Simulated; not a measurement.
# GaCd, r2SCAN: a self-consistent calculation at fixed positions

Program: an electronic-structure code (development build), plane waves with its own PAW datasets. The cell is a known structure type with other elements put in, then strained and with its atoms displaced. It was generated, and needn't be a real material.

## Input

Lengths are in Å, energies in eV and positions fractional. Keys for the starting density, mixing and convergence are left out.

```yaml
crystal:
  lattice:
    - [0.001695, 3.001691, 3.00181]
    - [3.000247, 0.009177, 2.994328]
    - [3.010949, 3.004912, -0.001526]
  atoms:
    - { symbol: Ga, position: [0.009754, 0.013188, 0.976083] }
    - { symbol: Cd, position: [0.22011, 0.28128, 0.238376] }
kpoints:
  mp_grid: { grid: [5, 5, 5], shift: [0.0, 0.0, 0.0] }
magnetization:
  spin_polarized: false
scf:
  occupations: { method: fermi_dirac, width: 0.1394 }
  lower_state_search: "off"
hamiltonian:
  pseudopotentials: { kind: paw }
  xc: r2scan
basis:
  ecutwfc: 500
```

## Result

- Free energy: -12057.3849 eV per cell, -6028.6924 eV per atom (its zero depends on the PAW datasets)
- Energy extrapolated to zero smearing: -12057.3362 eV per cell
- Valence electrons: 33
- k-points at the start of the run: 63
- Spin: not polarised

Electrons near each atom are the smooth valence density's integral over a sphere (radii in Å: Ga 1.40, Cd 1.40). The spheres may overlap, only waves up to 11 Å⁻¹ are summed, and the values aren't ionic charges.

| Atom | Electrons |
|---|---|
| Ga 1 | 12.01 |
| Cd 2 | 18.89 |

Long-wave Fourier components of the smooth valence density, as its integral over the cell times exp(-iG·r), in electrons:

| h k l | d, Å | Re | Im |
|---|---|---|---|
| 0 0 1 | 3.471 | 10.7 | -13.2 |
| 1 1 1 | 3.469 | 8.76 | 14.7 |
| 1 0 0 | 3.466 | 12.5 | -15.0 |
| 0 1 0 | 3.454 | 6.80 | -15.1 |
| 0 1 1 | 3.005 | -4.31 | 2.27 |
| 1 1 0 | 2.999 | -4.48 | -1.18 |
| 1 0 1 | 2.999 | -3.97 | -2.66 |
| 1 1 2 | 2.127 | 17.0 | 2.49 |
| 1 0 -1 | 2.126 | 17.0 | -0.39 |
| 2 1 1 | 2.123 | 16.9 | 2.07 |
| 1 2 1 | 2.119 | 17.0 | -1.86 |
| 0 1 -1 | 2.118 | 16.6 | -4.30 |
| 1 -1 0 | 2.118 | 16.4 | 3.86 |
| 0 1 2 | 1.815 | 6.66 | 9.47 |

This state isn't known to be the ground state.
